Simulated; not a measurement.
# Ce3As3Al3, PBE: a self-consistent calculation at fixed positions

Program: an electronic-structure code (development build), plane waves with its own PAW datasets. The cell is a known structure type with other elements put in, at an estimated volume. It was generated, and needn't be a real material.

## Input

Lengths are in Å, energies in eV and positions fractional. Keys for the starting density, mixing and convergence are left out.

```yaml
crystal:
  lattice:
    - [3.67681694, 6.3684305, 0.0]
    - [-3.67681694, 6.3684305, 0.0]
    - [0.0, 0.0, 4.06560989]
  atoms:
    - { symbol: Ce, position: [0.585, 0.415, 0.5] }
    - { symbol: Ce, position: [0.415, 0.0, 0.5] }
    - { symbol: Ce, position: [0.0, 0.585, 0.5] }
    - { symbol: As, position: [0.0, 0.0, 0.5] }
    - { symbol: As, position: [0.3333, 0.3334, 0.0] }
    - { symbol: As, position: [0.6667, 0.6666, 0.0] }
    - { symbol: Al, position: [0.245, 0.755, 0.0] }
    - { symbol: Al, position: [0.755, 0.0, 0.0] }
    - { symbol: Al, position: [0.0, 0.245, 0.0] }
kpoints:
  mp_grid: { grid: [3, 3, 5], shift: [0.0, 0.0, 0.5] }
magnetization:
  spin_polarized: true
scf:
  occupations: { method: fermi_dirac }
hamiltonian:
  pseudopotentials: { kind: paw }
  xc: pbe
basis:
  ecutwfc: 420
```

## Result

- Free energy: -35913.3029 eV per cell, -3990.3670 eV per atom (its zero depends on the PAW datasets)
- Energy extrapolated to zero smearing: -35912.9966 eV per cell
- Valence electrons: 90
- k-points at the start of the run: 12
- Spin: collinear
- Total spin moment of the cell: about 1.9 μB

Electrons near each atom are the smooth valence density's integral over a sphere (radii in Å: Ce 1.40, As 1.40, Al 1.40). The spheres may overlap, only waves up to 11 Å⁻¹ are summed, and the values aren't ionic charges. The spin moments are the program's own, from other spheres that don't overlap.

| Atom | Electrons | Spin moment, μB |
|---|---|---|
| Ce 1 | 9.43 | 0.50 |
| Ce 2 | 9.42 | 0.50 |
| Ce 3 | 9.43 | 0.50 |
| As 4 | 14.18 | 0.01 |
| As 5 | 14.24 | -0.01 |
| As 6 | 14.24 | -0.01 |
| Al 7 | 2.03 | 0.01 |
| Al 8 | 2.03 | 0.01 |
| Al 9 | 2.03 | 0.01 |

Long-wave Fourier components of the smooth valence density, as its integral over the cell times exp(-iG·r), in electrons:

| h k l | d, Å | Re | Im |
|---|---|---|---|
| 0 1 0 | 6.368 | -4.64 | 0.00 |
| 1 0 0 | 6.368 | -4.62 | 0.00 |
| 1 1 0 | 6.368 | -4.62 | 0.00 |
| 0 0 1 | 4.066 | -5.04 | 0.00 |
| 1 -1 0 | 3.677 | 25.4 | -9.82 |
| 1 2 0 | 3.677 | 25.4 | -9.82 |
| 2 1 0 | 3.677 | 25.4 | 9.82 |
| 0 1 1 | 3.427 | -17.0 | 0.00 |
| 0 1 -1 | 3.427 | -17.0 | 0.00 |
| 1 0 1 | 3.427 | -17.0 | 0.00 |
| 1 0 -1 | 3.427 | -17.0 | 0.00 |
| 1 1 1 | 3.427 | -17.0 | 0.00 |
| 1 1 -1 | 3.427 | -17.0 | 0.00 |
| 0 2 0 | 3.184 | 9.23 | 0.00 |

This state isn't known to be the ground state. An open f shell has many self-consistent states, and a run often ends in a higher one.
